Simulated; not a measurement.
# Nb4Pd4Ag4, LDA with spin-orbit coupling: a self-consistent calculation at fixed positions

Program: an electronic-structure code (development build), plane waves with its own PAW datasets. The cell is a known structure type with other elements put in, then strained and with its atoms displaced. It was generated, and needn't be a real material.

## Input

Lengths are in Å, energies in eV and positions fractional. Keys for the starting density, mixing and convergence are left out.

```yaml
crystal:
  lattice:
    - [6.63649, 0.119457, -0.102733]
    - [0.071135, 4.027309, -0.026656]
    - [-0.111862, -0.048741, 7.385399]
  atoms:
    - { symbol: Nb, position: [0.984836, 0.214907, 0.693833] }
    - { symbol: Nb, position: [0.514957, 0.733882, 0.205771] }
    - { symbol: Nb, position: [0.531943, 0.22946, 0.819139] }
    - { symbol: Nb, position: [0.990129, 0.717909, 0.317161] }
    - { symbol: Pd, position: [0.241635, 0.283957, 0.368444] }
    - { symbol: Pd, position: [0.270259, 0.742235, 0.876006] }
    - { symbol: Pd, position: [0.752518, 0.220046, 0.115088] }
    - { symbol: Pd, position: [0.724847, 0.757691, 0.615295] }
    - { symbol: Ag, position: [0.145563, 0.239414, 0.062137] }
    - { symbol: Ag, position: [0.346866, 0.734926, 0.556997] }
    - { symbol: Ag, position: [0.671901, 0.290501, 0.447175] }
    - { symbol: Ag, position: [0.850612, 0.798626, 0.924152] }
kpoints:
  mp_grid: { grid: [3, 5, 3], shift: [0.0, 0.0, 0.5] }
magnetization:
  noncollinear: true
  spin_orbit: true
scf:
  occupations: { method: cold, width: 0.2236 }
hamiltonian:
  pseudopotentials: { kind: paw_fr }
  xc: lda
basis:
  ecutwfc: 420
```

## Result

- Free energy: -74996.5428 eV per cell, -6249.7119 eV per atom (its zero depends on the PAW datasets)
- Energy extrapolated to zero smearing: -74996.5345 eV per cell
- Valence electrons: 200
- k-points at the start of the run: 23
- Spin: spinor wavefunctions, with every site's spin moment under 0.01 μB

Electrons near each atom are the smooth valence density's integral over a sphere (radii in Å: Nb 1.40, Pd 1.40, Ag 1.40). The spheres may overlap, only waves up to 11 Å⁻¹ are summed, and the values aren't ionic charges.

| Atom | Electrons |
|---|---|
| Nb 1 | 11.21 |
| Nb 2 | 11.18 |
| Nb 3 | 11.24 |
| Nb 4 | 11.25 |
| Pd 5 | 17.78 |
| Pd 6 | 17.58 |
| Pd 7 | 17.82 |
| Pd 8 | 17.96 |
| Ag 9 | 18.51 |
| Ag 10 | 18.57 |
| Ag 11 | 18.71 |
| Ag 12 | 18.68 |

Long-wave Fourier components of the smooth valence density, as its integral over the cell times exp(-iG·r), in electrons:

| h k l | d, Å | Re | Im |
|---|---|---|---|
| 0 0 1 | 7.382 | -1.31 | 0.96 |
| 1 0 0 | 6.631 | -0.59 | 6.30 |
| 1 0 -1 | 5.009 | 22.5 | 1.80 |
| 1 0 1 | 4.861 | 15.8 | -3.98 |
| 0 1 0 | 4.025 | 0.36 | 0.36 |
| 0 0 2 | 3.691 | 18.9 | 3.95 |
| 0 1 -1 | 3.553 | 39.7 | -12.0 |
| 0 1 1 | 3.516 | -15.2 | 3.01 |
| 1 1 0 | 3.496 | 8.01 | 0.40 |
| 1 -1 0 | 3.388 | 2.46 | 13.8 |
| 2 0 0 | 3.316 | -39.8 | -2.40 |
| 1 0 -2 | 3.268 | -18.0 | -0.56 |
| 1 1 -1 | 3.193 | -2.59 | -0.09 |
| 1 0 2 | 3.184 | 17.2 | 2.91 |

This state isn't known to be the ground state.
